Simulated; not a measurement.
# Sn2C2Mg, a composed functional: a self-consistent calculation at fixed positions

Program: an electronic-structure code (development build), plane waves with its own PAW datasets. The cell is a known structure type with other elements put in, at an estimated volume. It was generated, and needn't be a real material.

## Input

Lengths are in Å, energies in eV and positions fractional. Keys for the starting density, mixing and convergence are left out.

```yaml
crystal:
  lattice:
    - [3.795366, 0.0, 0.0]
    - [-1.897683, 3.286886, 0.0]
    - [0.0, 0.0, 6.537649]
  atoms:
    - { symbol: Sn, position: [0.33333, 0.66667, 0.3773] }
    - { symbol: Sn, position: [0.66667, 0.33333, 0.6227] }
    - { symbol: C, position: [0.33333, 0.66667, 0.7346] }
    - { symbol: C, position: [0.66667, 0.33333, 0.2654] }
    - { symbol: Mg, position: [0.0, 0.0, 0.0] }
kpoints:
  mp_grid: { grid: [6, 6, 3], shift: [0.0, 0.0, 0.0] }
magnetization:
  spin_polarized: false
scf:
  occupations: { method: fermi_dirac, width: 0.0511 }
  lower_state_search: "off"
hamiltonian:
  pseudopotentials: { kind: paw }
  xc: { exchange: r2scan, correlation: pbe }
basis:
  ecutwfc: 500
```

## Result

- Free energy: -14499.0332 eV per cell, -2899.8066 eV per atom (its zero depends on the PAW datasets)
- Energy extrapolated to zero smearing: -14499.0178 eV per cell
- Valence electrons: 46
- k-points at the start of the run: 17
- Spin: not polarised

Electrons near each atom are the smooth valence density's integral over a sphere (radii in Å: Sn 1.40, C 1.06, Mg 1.40). The spheres may overlap, only waves up to 11 Å⁻¹ are summed, and the values aren't ionic charges.

| Atom | Electrons |
|---|---|
| Sn 1 | 12.56 |
| Sn 2 | 12.56 |
| C 3 | 3.63 |
| C 4 | 3.63 |
| Mg 5 | 8.64 |

Long-wave Fourier components of the smooth valence density, as its integral over the cell times exp(-iG·r), in electrons:

| h k l | d, Å | Re | Im |
|---|---|---|---|
| 0 0 1 | 6.538 | -9.15 | 0.00 |
| 1 0 0 | 3.287 | -4.12 | 0.00 |
| 0 1 0 | 3.287 | -4.12 | 0.00 |
| 1 -1 0 | 3.287 | -4.12 | 0.00 |
| 0 0 2 | 3.269 | 2.65 | 0.00 |
| 0 1 1 | 2.937 | 18.5 | 0.00 |
| 0 1 -1 | 2.937 | 7.31 | 0.00 |
| 1 0 1 | 2.937 | 7.31 | 0.00 |
| 1 0 -1 | 2.937 | 18.5 | 0.00 |
| 1 -1 1 | 2.937 | 18.5 | 0.00 |
| 1 -1 -1 | 2.937 | 7.31 | 0.00 |
| 0 1 2 | 2.318 | -2.77 | 0.00 |
| 0 1 -2 | 2.318 | 18.0 | 0.00 |
| 1 0 2 | 2.318 | 18.0 | 0.00 |

This state isn't known to be the ground state.
